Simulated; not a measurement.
# Cu3Ti2Cd, LDA +U with spin-orbit coupling: a self-consistent calculation at fixed positions

Program: an electronic-structure code (development build), plane waves with its own PAW datasets. The cell is a known structure type with other elements put in, then strained and with its atoms displaced. It was generated, and needn't be a real material.

## Input

Lengths are in Å, energies in eV and positions fractional. Keys for the starting density, mixing and convergence are left out.

```yaml
crystal:
  lattice:
    - [3.538155, -0.000311, 2.6e-05]
    - [-0.000311, 3.538713, -0.000319]
    - [5.7e-05, -0.000702, 7.795414]
  atoms:
    - { symbol: Cu, position: [0.076577, 0.517277, 0.398643] }
    - { symbol: Cu, position: [0.509498, 0.992606, 0.637314] }
    - { symbol: Ti, position: [0.990473, 0.594971, 0.738128] }
    - { symbol: Ti, position: [0.411656, 0.02287, 0.299932] }
    - { symbol: Cu, position: [0.409599, 0.557956, 0.976961] }
    - { symbol: Cd, position: [0.939385, 0.973186, 0.017754] }
kpoints:
  mp_grid: { grid: [5, 5, 3], shift: [0.0, 0.0, 0.0] }
magnetization:
  noncollinear: true
  spin_orbit: true
scf:
  occupations: { method: fermi_dirac }
hamiltonian:
  pseudopotentials: { kind: paw_fr }
  xc: lda
  hubbard:
    projectors: all-electron-ortho-atomic
    sites: [{ species: Cu, l: d, u_eff: 2.64 }]
basis:
  ecutwfc: 420
```

## Result

- Free energy: -32684.1417 eV per cell, -5447.3570 eV per atom (its zero depends on the PAW datasets)
- Energy extrapolated to zero smearing: -32684.0400 eV per cell
- Valence electrons: 101
- k-points at the start of the run: 38
- Spin: spinor wavefunctions, with every site's spin moment under 0.01 μB

Electrons near each atom are the smooth valence density's integral over a sphere (radii in Å: Cu 1.40, Ti 1.40, Cd 1.40). The spheres may overlap, only waves up to 11 Å⁻¹ are summed, and the values aren't ionic charges.

| Atom | Electrons |
|---|---|
| Cu 1 | 18.71 |
| Cu 2 | 18.62 |
| Ti 3 | 10.98 |
| Ti 4 | 10.93 |
| Cu 5 | 18.94 |
| Cd 6 | 19.18 |

Eigenvalues of the Hubbard occupation matrices (spin and orbital together):

- Cu 1 3d: 0.95 0.95 0.96 0.96 0.97 0.97 0.98 0.98 0.98 0.98
- Cu 2 3d: 0.96 0.96 0.97 0.97 0.97 0.97 0.98 0.98 0.98 0.98
- Cu 5 3d: 0.97 0.97 0.97 0.97 0.98 0.98 0.98 0.98 0.99 0.99

Long-wave Fourier components of the smooth valence density, as its integral over the cell times exp(-iG·r), in electrons:

| h k l | d, Å | Re | Im |
|---|---|---|---|
| 0 0 1 | 7.795 | 5.90 | 4.05 |
| 0 0 2 | 3.898 | 17.2 | 4.49 |
| 0 1 0 | 3.539 | 1.47 | 14.0 |
| 1 0 0 | 3.538 | 0.14 | -13.0 |
| 0 1 -1 | 3.223 | 5.70 | 2.69 |
| 0 1 1 | 3.222 | -5.20 | 9.17 |
| 1 0 1 | 3.222 | -6.43 | -5.44 |
| 1 0 -1 | 3.222 | 8.35 | 12.3 |
| 0 1 -2 | 2.620 | -5.84 | 32.2 |
| 1 0 2 | 2.620 | 15.7 | 12.7 |
| 0 1 2 | 2.620 | -7.10 | -24.0 |
| 1 0 -2 | 2.620 | -8.40 | -17.2 |
| 0 0 3 | 2.599 | 46.3 | -6.32 |
| 1 -1 0 | 2.502 | -15.8 | 11.7 |

This state isn't known to be the ground state.
